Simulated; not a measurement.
# CeCu2Si2, a composed functional: a self-consistent calculation at fixed positions

Program: an electronic-structure code (development build), plane waves with its own PAW datasets. The cell matches entry 4500157 of the Crystallography Open Database, at 1.006 times its volume per atom.

## Input

Lengths are in Å, energies in eV and positions fractional. Keys for the starting density, mixing and convergence are left out.

```yaml
crystal:
  lattice:
    - [-2.04978715, 2.04978715, 4.96417172]
    - [2.04978715, -2.04978715, 4.96417172]
    - [2.04978715, 2.04978715, -4.96417172]
  atoms:
    - { symbol: Ce, position: [0.0, 0.0, 0.0] }
    - { symbol: Cu, position: [0.75, 0.25, 0.5] }
    - { symbol: Cu, position: [0.25, 0.75, 0.5] }
    - { symbol: Si, position: [0.37939, 0.37939, 0.0] }
    - { symbol: Si, position: [0.62061, 0.62061, 0.0] }
kpoints:
  mp_grid: { grid: [5, 5, 6], shift: [0.5, 0.5, 0.5] }
magnetization:
  spin_polarized: false
scf:
  occupations: { method: fermi_dirac }
  lower_state_search: "off"
hamiltonian:
  pseudopotentials: { kind: paw }
  xc:
    exchange: { pbe: { weight: 1.0, kappa: 0.775, mu: 0.1351 } }
    correlation: pbe
basis:
  ecutwfc: 420
```

## Result

- Free energy: -20909.0402 eV per cell, -4181.8080 eV per atom (its zero depends on the PAW datasets)
- Energy extrapolated to zero smearing: -20908.9490 eV per cell
- Valence electrons: 58
- k-points at the start of the run: 45
- Spin: not polarised

Electrons near each atom are the smooth valence density's integral over a sphere (radii in Å: Ce 1.40, Cu 1.40, Si 1.40). The spheres may overlap, only waves up to 11 Å⁻¹ are summed, and the values aren't ionic charges.

| Atom | Electrons |
|---|---|
| Ce 1 | 9.39 |
| Cu 2 | 18.78 |
| Cu 3 | 18.78 |
| Si 4 | 3.56 |
| Si 5 | 3.56 |

Long-wave Fourier components of the smooth valence density, as its integral over the cell times exp(-iG·r), in electrons:

| h k l | d, Å | Re | Im |
|---|---|---|---|
| 1 1 -1 | 4.964 | -25.6 | 0.00 |
| 0 1 0 | 3.789 | 3.71 | 0.00 |
| 0 1 -1 | 3.789 | 3.71 | 0.00 |
| 1 0 0 | 3.789 | 3.71 | 0.00 |
| 1 0 -1 | 3.789 | 3.71 | 0.00 |
| 0 0 1 | 2.899 | -22.6 | 0.00 |
| 1 -1 0 | 2.899 | -22.6 | 0.00 |
| 1 2 -2 | 2.575 | 4.10 | 0.00 |
| 1 2 -1 | 2.575 | 4.11 | 0.00 |
| 2 1 -2 | 2.575 | 4.10 | 0.00 |
| 2 1 -1 | 2.575 | 4.11 | 0.00 |
| 0 2 -1 | 2.503 | 29.6 | 0.00 |
| 1 1 0 | 2.503 | 29.6 | 0.00 |
| 1 1 -2 | 2.503 | 29.6 | 0.00 |

This state isn't known to be the ground state.
